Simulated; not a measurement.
# Pr2K2Te4, r2SCAN +U: a self-consistent calculation at fixed positions

Program: an electronic-structure code (development build), plane waves with its own PAW datasets. The cell matches entry 1533751 of the Crystallography Open Database, at 1.026 times its volume per atom.

## Input

Lengths are in Å, energies in eV and positions fractional. Keys for the starting density, mixing and convergence are left out.

```yaml
crystal:
  lattice:
    - [2.3184168, -1.33853231, 16.40521067]
    - [-2.3184168, 1.3385424, 8.20260534]
    - [2.3184168, 4.01561711, 0.0]
  atoms:
    - { symbol: Pr, position: [0.0, 0.0, 0.0], spin: 2.0 }
    - { symbol: Pr, position: [0.5, 0.0, 0.5], spin: -2.0 }
    - { symbol: K, position: [0.0, 0.5, 0.5] }
    - { symbol: K, position: [0.5, 0.5, 0.0] }
    - { symbol: Te, position: [0.26121, 0.26121, 0.0] }
    - { symbol: Te, position: [0.76121, 0.26121, 0.5] }
    - { symbol: Te, position: [0.23879, 0.73879, 0.5] }
    - { symbol: Te, position: [0.73879, 0.73879, 0.0] }
kpoints:
  mp_grid: { grid: [3, 5, 4], shift: [0.5, 0.5, 0.5] }
magnetization:
  spin_polarized: true
scf:
  occupations: { method: fermi_dirac }
hamiltonian:
  pseudopotentials: { kind: paw }
  xc: r2scan
  hubbard:
    projectors: all-electron-ortho-atomic
    sites: [{ species: Pr, l: f, u_eff: 5.51 }]
basis:
  ecutwfc: 500
```

## Result

- Free energy: -44974.4639 eV per cell, -5621.8080 eV per atom (its zero depends on the PAW datasets)
- Energy extrapolated to zero smearing: -44974.4639 eV per cell
- Valence electrons: 108
- k-points at the start of the run: 16
- Spin: collinear
- Total spin moment of the cell: about 0.0 μB

Electrons near each atom are the smooth valence density's integral over a sphere (radii in Å: Pr 1.40, K 1.40, Te 1.40). The spheres may overlap, only waves up to 11 Å⁻¹ are summed, and the values aren't ionic charges. The spin moments are the program's own, from other spheres that don't overlap.

| Atom | Electrons | Spin moment, μB |
|---|---|---|
| Pr 1 | 10.23 | 2.03 |
| Pr 2 | 10.23 | -2.03 |
| K 3 | 7.83 | 0.00 |
| K 4 | 7.83 | 0.00 |
| Te 5 | 14.23 | 0.01 |
| Te 6 | 14.23 | -0.01 |
| Te 7 | 14.23 | -0.01 |
| Te 8 | 14.23 | 0.01 |

Long-wave Fourier components of the smooth valence density, as its integral over the cell times exp(-iG·r), in electrons:

| h k l | d, Å | Re | Im |
|---|---|---|---|
| 2 1 0 | 8.203 | 18.8 | 0.00 |
| 4 2 0 | 4.101 | -15.1 | 0.00 |
| 1 0 1 | 3.963 | -0.58 | 0.00 |
| 1 0 -1 | 3.963 | -0.58 | 0.00 |
| 0 1 0 | 3.963 | -0.57 | 0.00 |
| 1 1 1 | 3.817 | -18.3 | 0.00 |
| 1 1 -1 | 3.817 | -18.3 | 0.00 |
| 2 0 0 | 3.817 | -18.3 | 0.00 |
| 2 2 0 | 3.363 | 63.7 | 0.00 |
| 3 1 1 | 3.363 | 63.7 | 0.00 |
| 3 1 -1 | 3.363 | 63.7 | 0.00 |
| 3 2 1 | 3.111 | -12.3 | 0.00 |
| 3 2 -1 | 3.111 | -12.3 | 0.00 |
| 4 1 0 | 3.111 | -12.2 | 0.00 |

This state isn't known to be the ground state. An open f shell has many self-consistent states, and a run often ends in a higher one.
